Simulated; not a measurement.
# Ce4Rh4Sb4, PBE: a self-consistent calculation at fixed positions

Program: an electronic-structure code (development build), plane waves with its own PAW datasets. The cell matches entry 4001287 of the Crystallography Open Database, at 0.971 times its volume per atom.

## Input

Lengths are in Å, energies in eV and positions fractional. Keys for the starting density, mixing and convergence are left out.

```yaml
crystal:
  lattice:
    - [7.349882, 0.0, 0.0]
    - [0.0, 4.58006, 0.0]
    - [0.0, 0.0, 7.800461]
  atoms:
    - { symbol: Ce, position: [0.0117, 0.25, 0.7002] }
    - { symbol: Ce, position: [0.4883, 0.75, 0.2002] }
    - { symbol: Ce, position: [0.5117, 0.25, 0.7998] }
    - { symbol: Ce, position: [0.9883, 0.75, 0.2998] }
    - { symbol: Rh, position: [0.3032, 0.25, 0.4171] }
    - { symbol: Rh, position: [0.1968, 0.75, 0.9171] }
    - { symbol: Rh, position: [0.8032, 0.25, 0.0829] }
    - { symbol: Rh, position: [0.6968, 0.75, 0.5829] }
    - { symbol: Sb, position: [0.1892, 0.25, 0.0897] }
    - { symbol: Sb, position: [0.3108, 0.75, 0.5897] }
    - { symbol: Sb, position: [0.6892, 0.25, 0.4103] }
    - { symbol: Sb, position: [0.8108, 0.75, 0.9103] }
kpoints:
  mp_grid: { grid: [3, 4, 3], shift: [0.0, 0.5, 0.0] }
magnetization:
  spin_polarized: false
scf:
  occupations: { method: fermi_dirac }
  lower_state_search: "off"
hamiltonian:
  pseudopotentials: { kind: paw }
  xc: pbe
basis:
  ecutwfc: 420
```

## Result

- Free energy: -77863.5618 eV per cell, -6488.6301 eV per atom (its zero depends on the PAW datasets)
- Energy extrapolated to zero smearing: -77863.2517 eV per cell
- Valence electrons: 176
- k-points at the start of the run: 8
- Spin: not polarised

Electrons near each atom are the smooth valence density's integral over a sphere (radii in Å: Ce 1.40, Rh 1.40, Sb 1.40). The spheres may overlap, only waves up to 11 Å⁻¹ are summed, and the values aren't ionic charges.

| Atom | Electrons |
|---|---|
| Ce 1 | 9.36 |
| Ce 2 | 9.36 |
| Ce 3 | 9.36 |
| Ce 4 | 9.36 |
| Rh 5 | 16.35 |
| Rh 6 | 16.35 |
| Rh 7 | 16.35 |
| Rh 8 | 16.35 |
| Sb 9 | 13.36 |
| Sb 10 | 13.36 |
| Sb 11 | 13.36 |
| Sb 12 | 13.36 |

Long-wave Fourier components of the smooth valence density, as its integral over the cell times exp(-iG·r), in electrons:

| h k l | d, Å | Re | Im |
|---|---|---|---|
| 1 0 1 | 5.349 | 21.7 | 0.00 |
| 1 0 -1 | 5.349 | 21.7 | 0.00 |
| 0 1 1 | 3.950 | -23.6 | 0.00 |
| 0 1 -1 | 3.950 | 23.6 | 0.00 |
| 0 0 2 | 3.900 | 23.0 | 0.00 |
| 2 0 0 | 3.675 | -44.6 | 0.00 |
| 1 1 1 | 3.479 | 8.70 | 0.00 |
| 1 1 -1 | 3.479 | 8.70 | 0.00 |
| 1 -1 1 | 3.479 | -8.70 | 0.00 |
| 1 -1 -1 | 3.479 | -8.70 | 0.00 |
| 1 0 2 | 3.445 | 4.83 | 0.00 |
| 1 0 -2 | 3.445 | -4.83 | 0.00 |
| 2 0 1 | 3.325 | 3.07 | 0.00 |
| 2 0 -1 | 3.325 | -3.07 | 0.00 |

This state isn't known to be the ground state.
